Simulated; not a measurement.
# Cl6ZrTe4Br, PBE: a self-consistent calculation at fixed positions

Program: an electronic-structure code (development build), plane waves with its own PAW datasets. The cell is a crystal's, with a point defect. It was generated, and needn't be a real material.

## Input

Lengths are in Å, energies in eV and positions fractional. Keys for the starting density, mixing and convergence are left out.

```yaml
crystal:
  lattice:
    - [6.925627, 0.024905, -0.008078]
    - [0.665261, 6.942553, 0.009572]
    - [1.986581, 2.06996, 7.486331]
  atoms:
    - { symbol: Cl, position: [0.147598, 0.675225, 0.153764] }
    - { symbol: Cl, position: [0.900752, 0.338907, 0.88327] }
    - { symbol: Zr, position: [0.014626, 0.008052, 0.985554] }
    - { symbol: Cl, position: [0.224523, 0.037348, 0.67089] }
    - { symbol: Cl, position: [0.749695, 0.986007, 0.285681] }
    - { symbol: Cl, position: [0.256114, 0.102407, 0.107834] }
    - { symbol: Cl, position: [0.727004, 0.856162, 0.91927] }
    - { symbol: Te, position: [0.509226, 0.432179, 0.275564] }
    - { symbol: Te, position: [0.491317, 0.576408, 0.708796] }
    - { symbol: Te, position: [0.277907, 0.686119, 0.457555] }
    - { symbol: Te, position: [0.714333, 0.310401, 0.570972] }
    - { symbol: Br, position: [0.297638, 0.078796, 0.392767] }
kpoints:
  mp_grid: { grid: [3, 3, 3], shift: [0.5, 0.5, 0.5] }
magnetization:
  spin_polarized: false
scf:
  occupations: { method: fermi_dirac }
  lower_state_search: "off"
hamiltonian:
  pseudopotentials: { kind: paw }
  xc: pbe
basis:
  ecutwfc: 420
```

## Result

- Free energy: -41368.6892 eV per cell, -3447.3908 eV per atom (its zero depends on the PAW datasets)
- Energy extrapolated to zero smearing: -41368.5992 eV per cell
- Valence electrons: 125
- k-points at the start of the run: 14
- Spin: not polarised

Electrons near each atom are the smooth valence density's integral over a sphere (radii in Å: Cl 1.28, Zr 1.40, Te 1.40, Br 1.40). The spheres may overlap, only waves up to 11 Å⁻¹ are summed, and the values aren't ionic charges.

| Atom | Electrons |
|---|---|
| Cl 1 | 6.24 |
| Cl 2 | 6.26 |
| Zr 3 | 10.01 |
| Cl 4 | 6.43 |
| Cl 5 | 6.19 |
| Cl 6 | 6.35 |
| Cl 7 | 6.18 |
| Te 8 | 13.97 |
| Te 9 | 14.12 |
| Te 10 | 14.09 |
| Te 11 | 14.01 |
| Br 12 | 6.44 |

Long-wave Fourier components of the smooth valence density, as its integral over the cell times exp(-iG·r), in electrons:

| h k l | d, Å | Re | Im |
|---|---|---|---|
| 0 0 1 | 7.486 | -12.9 | -3.15 |
| 1 0 0 | 6.707 | -16.9 | -7.49 |
| 0 1 0 | 6.688 | -6.23 | -2.06 |
| 0 1 1 | 5.819 | 19.9 | -2.87 |
| 1 0 1 | 5.688 | 12.6 | 8.03 |
| 1 1 1 | 4.927 | 1.05 | 3.08 |
| 1 1 0 | 4.812 | 46.3 | -6.18 |
| 1 -1 0 | 4.663 | 9.47 | -3.40 |
| 1 0 -1 | 4.506 | 33.7 | 3.33 |
| 0 1 -1 | 4.434 | 16.9 | 4.56 |
| 1 -1 -1 | 4.005 | 25.0 | 3.73 |
| 1 -1 1 | 3.912 | 11.9 | 4.15 |
| 0 0 2 | 3.743 | 0.09 | -1.97 |
| 0 1 2 | 3.716 | 9.32 | 5.02 |

This state isn't known to be the ground state.
